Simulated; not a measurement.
# Lu4Se8, r2SCAN: a self-consistent calculation at fixed positions

Program: an electronic-structure code (development build), plane waves with its own PAW datasets. The cell is a known structure type with other elements put in, then strained and with its atoms displaced. It was generated, and needn't be a real material.

## Input

Lengths are in Å, energies in eV and positions fractional. Keys for the starting density, mixing and convergence are left out.

```yaml
crystal:
  lattice:
    - [8.925766, 0.094583, 0.208411]
    - [0.079411, 7.401372, 0.148718]
    - [0.10163, 0.086378, 4.433111]
  atoms:
    - { symbol: Lu, position: [0.137521, 0.262616, 0.261504] }
    - { symbol: Lu, position: [0.900494, 0.72219, 0.714171] }
    - { symbol: Lu, position: [0.634826, 0.252004, 0.811636] }
    - { symbol: Lu, position: [0.366258, 0.723456, 0.232472] }
    - { symbol: Se, position: [0.068417, 0.884266, 0.213142] }
    - { symbol: Se, position: [0.909871, 0.110754, 0.777865] }
    - { symbol: Se, position: [0.580549, 0.635957, 0.795582] }
    - { symbol: Se, position: [0.443859, 0.374567, 0.181718] }
    - { symbol: Se, position: [0.811483, 0.426127, 0.195137] }
    - { symbol: Se, position: [0.160597, 0.500339, 0.721172] }
    - { symbol: Se, position: [0.300842, 0.020922, 0.786579] }
    - { symbol: Se, position: [0.712095, 0.988697, 0.213295] }
kpoints:
  mp_grid: { grid: [2, 3, 4], shift: [0.5, 0.5, 0.0] }
magnetization:
  spin_polarized: false
scf:
  occupations: { method: gaussian, width: 0.2813 }
  lower_state_search: "off"
hamiltonian:
  pseudopotentials: { kind: paw }
  xc: r2scan
basis:
  ecutwfc: 500
```

## Result

- Free energy: -102814.5276 eV per cell, -8567.8773 eV per atom (its zero depends on the PAW datasets)
- Energy extrapolated to zero smearing: -102814.3940 eV per cell
- Valence electrons: 228
- k-points at the start of the run: 12
- Spin: not polarised

Electrons near each atom are the smooth valence density's integral over a sphere (radii in Å: Lu 1.40, Se 1.40). The spheres may overlap, only waves up to 11 Å⁻¹ are summed, and the values aren't ionic charges.

| Atom | Electrons |
|---|---|
| Lu 1 | 22.70 |
| Lu 2 | 22.66 |
| Lu 3 | 22.97 |
| Lu 4 | 22.72 |
| Se 5 | 15.10 |
| Se 6 | 15.06 |
| Se 7 | 15.08 |
| Se 8 | 15.25 |
| Se 9 | 15.06 |
| Se 10 | 15.15 |
| Se 11 | 14.95 |
| Se 12 | 14.99 |

Long-wave Fourier components of the smooth valence density, as its integral over the cell times exp(-iG·r), in electrons:

| h k l | d, Å | Re | Im |
|---|---|---|---|
| 1 0 0 | 8.917 | 7.61 | 1.46 |
| 0 1 0 | 7.396 | -6.33 | -7.16 |
| 1 1 0 | 5.749 | 21.3 | 4.99 |
| 1 -1 0 | 5.638 | 8.02 | 0.16 |
| 2 0 0 | 4.459 | -7.84 | -2.43 |
| 0 0 1 | 4.427 | 26.7 | -0.39 |
| 1 0 1 | 4.039 | -46.4 | 12.9 |
| 1 0 -1 | 3.895 | 14.6 | 3.91 |
| 0 1 1 | 3.865 | -2.52 | -10.9 |
| 2 1 0 | 3.853 | -51.6 | 17.6 |
| 2 -1 0 | 3.785 | 33.3 | -10.7 |
| 0 1 -1 | 3.735 | 7.24 | -10.5 |
| 0 2 0 | 3.698 | -28.1 | -0.55 |
| 1 1 1 | 3.613 | -0.20 | -13.6 |

This state isn't known to be the ground state.
